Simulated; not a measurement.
# ISr2N, a composed functional: a self-consistent calculation at fixed positions

Program: an electronic-structure code (development build), plane waves with its own PAW datasets. The cell is strained, with displaced atoms. It was generated, and needn't be a real material.

## Input

Lengths are in Å, energies in eV and positions fractional. Keys for the starting density, mixing and convergence are left out.

```yaml
crystal:
  lattice:
    - [2.05616, 3.707852, 0.001716]
    - [-1.969275, 3.657689, 0.016506]
    - [-2.026652, 1.222718, 7.915512]
  atoms:
    - { symbol: I, position: [0.007527, 0.995114, 0.007553] }
    - { symbol: Sr, position: [0.2768, 0.46059, 0.825974] }
    - { symbol: Sr, position: [0.740972, 0.537817, 0.185441] }
    - { symbol: "N", position: [0.506735, 0.987089, 0.491946] }
kpoints:
  mp_grid: { grid: [5, 5, 3], shift: [0.5, 0.0, 0.5] }
magnetization:
  spin_polarized: false
scf:
  occupations: { method: fermi_dirac }
  lower_state_search: "off"
hamiltonian:
  pseudopotentials: { kind: paw }
  xc: { exchange: rpw86, correlation: pbe }
basis:
  ecutwfc: 420
```

## Result

- Free energy: -15112.8071 eV per cell, -3778.2018 eV per atom (its zero depends on the PAW datasets)
- Energy extrapolated to zero smearing: -15112.7227 eV per cell
- Valence electrons: 42
- k-points at the start of the run: 38
- Spin: not polarised

Electrons near each atom are the smooth valence density's integral over a sphere (radii in Å: I 1.40, Sr 1.40, N 1.02). The spheres may overlap, only waves up to 11 Å⁻¹ are summed, and the values aren't ionic charges.

| Atom | Electrons |
|---|---|
| I 1 | 15.57 |
| Sr 2 | 8.29 |
| Sr 3 | 8.29 |
| N 4 | 4.22 |

Long-wave Fourier components of the smooth valence density, as its integral over the cell times exp(-iG·r), in electrons:

| h k l | d, Å | Re | Im |
|---|---|---|---|
| 0 0 1 | 7.905 | 18.0 | -1.26 |
| 0 0 2 | 3.952 | 8.86 | -0.20 |
| 1 1 0 | 3.635 | 6.27 | -0.28 |
| 1 0 0 | 3.526 | 6.32 | -0.30 |
| 1 1 1 | 3.521 | 4.80 | 0.51 |
| 0 1 1 | 3.463 | 5.36 | -0.61 |
| 1 0 -1 | 3.421 | 4.83 | -0.14 |
| 0 1 0 | 3.345 | 4.54 | 0.59 |
| 1 1 -1 | 3.121 | 22.0 | 0.16 |
| 1 0 1 | 3.052 | 21.5 | -1.67 |
| 0 1 2 | 3.023 | 20.9 | -0.54 |
| 1 1 2 | 2.916 | 0.57 | -0.79 |
| 1 0 -2 | 2.857 | 0.50 | 0.82 |
| 0 1 -1 | 2.802 | 1.06 | 0.44 |

This state isn't known to be the ground state.
